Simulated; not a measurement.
# GaSe2Co2, r2SCAN: a self-consistent calculation at fixed positions

Program: an electronic-structure code (development build), plane waves with its own PAW datasets. The cell is a known structure type with other elements put in, at an estimated volume. It was generated, and needn't be a real material.

## Input

Lengths are in Å, energies in eV and positions fractional. Keys for the starting density, mixing and convergence are left out.

```yaml
crystal:
  lattice:
    - [0.0, 3.630784, 0.0]
    - [3.630784, 0.0, 0.0]
    - [1.815392, 1.815392, -6.368181]
  atoms:
    - { symbol: Ga, position: [0.0, 0.0, 0.0] }
    - { symbol: Se, position: [0.3537, 0.3537, 0.2926] }
    - { symbol: Se, position: [0.6463, 0.6463, 0.7074] }
    - { symbol: Co, position: [0.75, 0.25, 0.5] }
    - { symbol: Co, position: [0.25, 0.75, 0.5] }
kpoints:
  mp_grid: { grid: [5, 5, 3], shift: [0.5, 0.5, 0.0] }
magnetization:
  spin_polarized: false
scf:
  occupations: { method: gaussian, width: 0.0148 }
  lower_state_search: "off"
hamiltonian:
  pseudopotentials: { kind: paw }
  xc: r2scan
basis:
  ecutwfc: 500
```

## Result

- Free energy: -25009.2114 eV per cell, -5001.8423 eV per atom (its zero depends on the PAW datasets)
- Energy extrapolated to zero smearing: -25009.2102 eV per cell
- Valence electrons: 79
- k-points at the start of the run: 24
- Spin: not polarised

Electrons near each atom are the smooth valence density's integral over a sphere (radii in Å: Ga 1.40, Se 1.40, Co 1.39). The spheres may overlap, only waves up to 11 Å⁻¹ are summed, and the values aren't ionic charges.

| Atom | Electrons |
|---|---|
| Ga 1 | 11.52 |
| Se 2 | 15.54 |
| Se 3 | 15.54 |
| Co 4 | 17.42 |
| Co 5 | 17.42 |

Long-wave Fourier components of the smooth valence density, as its integral over the cell times exp(-iG·r), in electrons:

| h k l | d, Å | Re | Im |
|---|---|---|---|
| 0 0 1 | 6.368 | -27.5 | 0.00 |
| 0 1 0 | 3.492 | -4.69 | 0.00 |
| 0 1 1 | 3.492 | -4.69 | 0.00 |
| 1 0 0 | 3.492 | -4.69 | 0.00 |
| 1 0 1 | 3.492 | -4.69 | 0.00 |
| 0 0 2 | 3.184 | 16.0 | 0.00 |
| 0 1 2 | 2.759 | 27.6 | 0.00 |
| 0 1 -1 | 2.759 | 27.6 | 0.00 |
| 1 0 2 | 2.759 | 27.6 | 0.00 |
| 1 0 -1 | 2.759 | 27.6 | 0.00 |
| 1 1 1 | 2.567 | 4.59 | 0.00 |
| 1 -1 0 | 2.567 | 4.59 | 0.00 |
| 1 1 0 | 2.381 | 25.1 | 0.00 |
| 1 1 2 | 2.381 | 25.1 | 0.00 |

This state isn't known to be the ground state.
